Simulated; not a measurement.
# HgSb2O6, r2SCAN: a self-consistent calculation at fixed positions

Program: an electronic-structure code (development build), plane waves with its own PAW datasets. The cell is a known structure type with other elements put in, then strained and with its atoms displaced. It was generated, and needn't be a real material.

## Input

Lengths are in Å, energies in eV and positions fractional. Keys for the starting density, mixing and convergence are left out.

```yaml
crystal:
  lattice:
    - [5.040571, 0.004968, -0.004853]
    - [-2.515983, 4.410285, 0.007253]
    - [-0.004989, 0.005728, 5.240929]
  atoms:
    - { symbol: Hg, position: [0.962028, 0.985141, 0.011884] }
    - { symbol: Sb, position: [0.375951, 0.639386, 0.498745] }
    - { symbol: Sb, position: [0.665614, 0.278273, 0.483524] }
    - { symbol: O, position: [0.384104, 0.003633, 0.288768] }
    - { symbol: O, position: [0.063926, 0.398374, 0.23604] }
    - { symbol: O, position: [0.641243, 0.639607, 0.342909] }
    - { symbol: O, position: [0.023449, 0.653525, 0.704067] }
    - { symbol: O, position: [0.589564, 0.952959, 0.710873] }
    - { symbol: O, position: [0.36677, 0.356098, 0.720536] }
kpoints:
  mp_grid: { grid: [4, 4, 4], shift: [0.0, 0.5, 0.0] }
magnetization:
  spin_polarized: false
scf:
  occupations: { method: cold, width: 0.0252 }
  lower_state_search: "off"
hamiltonian:
  pseudopotentials: { kind: paw }
  xc: r2scan
basis:
  ecutwfc: 500
```

## Result

- Free energy: -30226.9448 eV per cell, -3358.5494 eV per atom (its zero depends on the PAW datasets)
- Energy extrapolated to zero smearing: -30226.9448 eV per cell
- Valence electrons: 86
- k-points at the start of the run: 32
- Spin: not polarised

Electrons near each atom are the smooth valence density's integral over a sphere (radii in Å: Hg 1.40, Sb 1.40, O 0.95). The spheres may overlap, only waves up to 11 Å⁻¹ are summed, and the values aren't ionic charges.

| Atom | Electrons |
|---|---|
| Hg 1 | 18.30 |
| Sb 2 | 15.64 |
| Sb 3 | 14.09 |
| O 4 | 5.89 |
| O 5 | 5.69 |
| O 6 | 6.19 |
| O 7 | 5.62 |
| O 8 | 5.94 |
| O 9 | 5.83 |

Long-wave Fourier components of the smooth valence density, as the integral over the cell of the density times exp(-iG·r), in electrons:

| h k l | d, Å | Re | Im |
|---|---|---|---|
| 0 0 1 | 5.241 | -14.9 | -1.87 |
| 0 1 0 | 4.413 | 2.95 | 1.67 |
| 1 0 0 | 4.381 | -3.43 | 1.99 |
| 1 -1 0 | 4.373 | 3.13 | 6.70 |
| 0 1 1 | 3.379 | 19.5 | -0.02 |
| 0 1 -1 | 3.372 | 23.6 | 0.34 |
| 1 -1 -1 | 3.362 | 19.4 | -0.03 |
| 1 0 -1 | 3.362 | 26.8 | 1.88 |
| 1 0 1 | 3.360 | 28.6 | -0.81 |
| 1 -1 1 | 3.353 | 20.6 | 0.10 |
| 0 0 2 | 2.620 | 6.47 | -0.57 |
| 1 1 0 | 2.543 | 10.8 | 6.46 |
| 1 -2 0 | 2.539 | 12.2 | -7.60 |
| 2 -1 0 | 2.520 | 14.7 | -1.52 |

This state isn't known to be the ground state.
